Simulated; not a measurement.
# Pd3Nb, r2SCAN: a self-consistent calculation at fixed positions

Program: an electronic-structure code (development build), plane waves with its own PAW datasets. The cell is a known structure type with other elements put in, then strained and with its atoms displaced. It was generated, and needn't be a real material.

## Input

Lengths are in Å, energies in eV and positions fractional. Keys for the starting density, mixing and convergence are left out.

```yaml
crystal:
  lattice:
    - [3.917294, 0.028194, -0.007804]
    - [0.028194, 3.940701, -0.018167]
    - [-0.007804, -0.018167, 4.06112]
  atoms:
    - { symbol: Pd, position: [0.090267, 0.494865, 0.532299] }
    - { symbol: Pd, position: [0.537888, 0.007432, 0.500144] }
    - { symbol: Pd, position: [0.513675, 0.456972, 0.060336] }
    - { symbol: Nb, position: [0.979126, 0.047347, 0.02418] }
kpoints:
  mp_grid: { grid: [5, 5, 5], shift: [0.0, 0.0, 0.0] }
magnetization:
  spin_polarized: false
scf:
  occupations: { method: tetrahedron }
  lower_state_search: "off"
hamiltonian:
  pseudopotentials: { kind: paw }
  xc: r2scan
basis:
  ecutwfc: 500
```

## Result

- Free energy: -25521.1131 eV per cell, -6380.2783 eV per atom (its zero depends on the PAW datasets)
- Valence electrons: 67
- k-points at the start of the run: 63
- Spin: not polarised

Electrons near each atom are the smooth valence density's integral over a sphere (radii in Å: Pd 1.40, Nb 1.40). The spheres may overlap, only waves up to 11 Å⁻¹ are summed, and the values aren't ionic charges.

| Atom | Electrons |
|---|---|
| Pd 1 | 17.52 |
| Pd 2 | 17.55 |
| Pd 3 | 17.63 |
| Nb 4 | 11.33 |

Long-wave Fourier components of the smooth valence density, as its integral over the cell times exp(-iG·r), in electrons:

| h k l | d, Å | Re | Im |
|---|---|---|---|
| 0 0 1 | 4.061 | -6.09 | -3.69 |
| 0 1 0 | 3.940 | -5.14 | -7.37 |
| 1 0 0 | 3.917 | -7.02 | -1.83 |
| 0 1 -1 | 2.841 | -2.91 | -4.55 |
| 1 0 -1 | 2.825 | -4.19 | -0.12 |
| 0 1 1 | 2.815 | -5.53 | -2.95 |
| 1 0 1 | 2.814 | -0.86 | 9.88 |
| 1 1 0 | 2.798 | -3.15 | 9.69 |
| 1 -1 0 | 2.758 | -3.96 | 6.94 |
| 1 1 -1 | 2.314 | 29.5 | -0.72 |
| 1 1 1 | 2.294 | 28.3 | -11.6 |
| 1 -1 1 | 2.286 | 25.8 | -12.7 |
| 1 -1 -1 | 2.278 | 29.4 | -2.36 |
| 0 0 2 | 2.030 | 23.6 | -9.31 |

This state isn't known to be the ground state.
